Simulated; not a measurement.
# Ca6Li6Pb6, r2SCAN: a self-consistent calculation at fixed positions

Program: an electronic-structure code (development build), plane waves with its own PAW datasets. The cell is strained, with displaced atoms. It was generated, and needn't be a real material.

## Input

Lengths are in Å, energies in eV and positions fractional. Keys for the starting density, mixing and convergence are left out.

```yaml
crystal:
  lattice:
    - [7.200378, 4.255118, -0.107616]
    - [-2.504218, 4.435412, -0.007481]
    - [-0.111543, -0.083644, 11.147781]
  atoms:
    - { symbol: Ca, position: [0.003458, 0.932271, 0.33231] }
    - { symbol: Ca, position: [0.492801, 0.528254, 0.347212] }
    - { symbol: Ca, position: [0.994351, 0.06405, 0.67509] }
    - { symbol: Ca, position: [0.532856, 0.469057, 0.684809] }
    - { symbol: Ca, position: [0.011503, 0.940967, 0.022568] }
    - { symbol: Ca, position: [0.476924, 0.455925, 0.011682] }
    - { symbol: Li, position: [0.323229, 0.012827, 0.201882] }
    - { symbol: Li, position: [0.867501, 0.479142, 0.207556] }
    - { symbol: Li, position: [0.322397, 0.977808, 0.79006] }
    - { symbol: Li, position: [0.845029, 0.470345, 0.807061] }
    - { symbol: Li, position: [0.180587, 0.499958, 0.492302] }
    - { symbol: Li, position: [0.68451, 0.02211, 0.515138] }
    - { symbol: Pb, position: [0.164646, 0.512825, 0.141334] }
    - { symbol: Pb, position: [0.668492, 0.987305, 0.138502] }
    - { symbol: Pb, position: [0.175725, 0.556822, 0.833161] }
    - { symbol: Pb, position: [0.670896, 0.998066, 0.858014] }
    - { symbol: Pb, position: [0.33165, 0.023387, 0.460271] }
    - { symbol: Pb, position: [0.829237, 0.479428, 0.518461] }
kpoints:
  mp_grid: { grid: [2, 4, 2], shift: [0.5, 0.5, 0.0] }
magnetization:
  spin_polarized: false
scf:
  occupations: { method: gaussian, width: 0.2367 }
  lower_state_search: "off"
hamiltonian:
  pseudopotentials: { kind: paw }
  xc: r2scan
basis:
  ecutwfc: 500
```

## Result

- Free energy: -83694.4548 eV per cell, -4649.6919 eV per atom (its zero depends on the PAW datasets)
- Energy extrapolated to zero smearing: -83694.3668 eV per cell
- Valence electrons: 162
- k-points at the start of the run: 8
- Spin: not polarised

Electrons near each atom are the smooth valence density's integral over a sphere (radii in Å: Ca 1.40, Li 1.40, Pb 1.40). The spheres may overlap, only waves up to 11 Å⁻¹ are summed, and the values aren't ionic charges.

| Atom | Electrons |
|---|---|
| Ca 1 | 8.40 |
| Ca 2 | 8.38 |
| Ca 3 | 8.40 |
| Ca 4 | 8.38 |
| Ca 5 | 8.46 |
| Ca 6 | 8.41 |
| Li 7 | 2.68 |
| Li 8 | 2.66 |
| Li 9 | 2.68 |
| Li 10 | 2.66 |
| Li 11 | 2.62 |
| Li 12 | 2.66 |
| Pb 13 | 12.25 |
| Pb 14 | 12.13 |
| Pb 15 | 12.17 |
| Pb 16 | 12.15 |
| Pb 17 | 12.20 |
| Pb 18 | 12.21 |

Long-wave Fourier components of the smooth valence density, as its integral over the cell times exp(-iG·r), in electrons:

| h k l | d, Å | Re | Im |
|---|---|---|---|
| 0 0 1 | 11.145 | 4.11 | -1.16 |
| 1 0 0 | 8.360 | 1.05 | -0.93 |
| 1 0 -1 | 6.770 | 5.45 | -1.82 |
| 1 0 1 | 6.608 | -6.18 | -0.62 |
| 0 0 2 | 5.572 | 4.19 | 0.03 |
| 0 1 0 | 5.093 | -0.63 | 2.50 |
| 1 0 -2 | 4.692 | -9.97 | 8.71 |
| 0 1 -1 | 4.636 | -2.94 | 10.9 |
| 0 1 1 | 4.627 | 7.67 | 1.71 |
| 1 0 2 | 4.584 | 4.83 | -4.46 |
| 1 1 0 | 4.388 | 9.07 | 19.7 |
| 1 -1 0 | 4.312 | 0.42 | 7.27 |
| 2 0 0 | 4.180 | 2.52 | -13.1 |
| 1 1 -1 | 4.104 | -1.67 | 32.5 |

This state isn't known to be the ground state.
